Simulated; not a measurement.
# Zr2Co6B4, r2SCAN: a self-consistent calculation at fixed positions

Program: an electronic-structure code (development build), plane waves with its own PAW datasets. The cell is strained, with displaced atoms. It was generated, and needn't be a real material.

## Input

Lengths are in Å, energies in eV and positions fractional. Keys for the starting density, mixing and convergence are left out.

```yaml
crystal:
  lattice:
    - [2.553556, 4.370526, -0.038497]
    - [-2.518858, 4.322677, 3.107909]
    - [2.502798, -4.369037, 3.159237]
  atoms:
    - { symbol: Zr, position: [0.058076, 0.967576, 0.037547] }
    - { symbol: Zr, position: [0.004111, 0.537718, 0.520847] }
    - { symbol: Co, position: [0.444769, 0.502848, 0.986901] }
    - { symbol: Co, position: [0.497168, 0.998987, 0.481514] }
    - { symbol: Co, position: [0.495927, 0.215705, 0.218847] }
    - { symbol: Co, position: [0.493939, 0.757168, 0.728142] }
    - { symbol: Co, position: [0.953747, 0.473166, 0.997105] }
    - { symbol: Co, position: [0.98237, 0.000741, 0.469044] }
    - { symbol: B, position: [0.332587, 0.658665, 0.337361] }
    - { symbol: B, position: [0.297293, 0.176413, 0.847797] }
    - { symbol: B, position: [0.702637, 0.864883, 0.161418] }
    - { symbol: B, position: [0.67133, 0.312237, 0.622555] }
kpoints:
  mp_grid: { grid: [4, 4, 4], shift: [0.5, 0.0, 0.5] }
magnetization:
  spin_polarized: false
scf:
  occupations: { method: gaussian, width: 0.042 }
  lower_state_search: "off"
hamiltonian:
  pseudopotentials: { kind: paw }
  xc: r2scan
basis:
  ecutwfc: 500
```

## Result

- Free energy: -39808.0029 eV per cell, -3317.3336 eV per atom (its zero depends on the PAW datasets)
- Energy extrapolated to zero smearing: -39808.0000 eV per cell
- Valence electrons: 138
- k-points at the start of the run: 32
- Spin: not polarised

Electrons near each atom are the smooth valence density's integral over a sphere (radii in Å: Zr 1.40, Co 1.39, B 1.15). The spheres may overlap, only waves up to 11 Å⁻¹ are summed, and the values aren't ionic charges.

| Atom | Electrons |
|---|---|
| Zr 1 | 10.08 |
| Zr 2 | 9.86 |
| Co 3 | 17.06 |
| Co 4 | 17.15 |
| Co 5 | 17.61 |
| Co 6 | 17.16 |
| Co 7 | 17.14 |
| Co 8 | 17.53 |
| B 9 | 2.89 |
| B 10 | 2.94 |
| B 11 | 3.26 |
| B 12 | 2.86 |

Long-wave Fourier components of the smooth valence density, as its integral over the cell times exp(-iG·r), in electrons:

| h k l | d, Å | Re | Im |
|---|---|---|---|
| 0 0 1 | 5.096 | 0.76 | -4.44 |
| 0 1 0 | 5.082 | 4.68 | 1.53 |
| 1 0 0 | 4.397 | -16.3 | -3.54 |
| 0 1 -1 | 4.360 | -16.4 | 4.33 |
| 1 1 -1 | 4.358 | -17.4 | -1.30 |
| 1 0 -1 | 3.967 | -0.98 | -2.42 |
| 1 1 0 | 3.908 | -2.50 | 0.60 |
| 0 1 1 | 3.133 | -58.3 | -16.0 |
| 1 -1 0 | 2.943 | -4.83 | 0.54 |
| 1 1 -2 | 2.925 | 1.71 | -2.44 |
| 1 0 1 | 2.925 | 0.25 | -6.16 |
| 1 2 -1 | 2.896 | -8.20 | 7.62 |
| 0 1 -2 | 2.640 | -3.74 | -3.31 |
| 0 2 -1 | 2.634 | 4.43 | 11.2 |

This state isn't known to be the ground state.
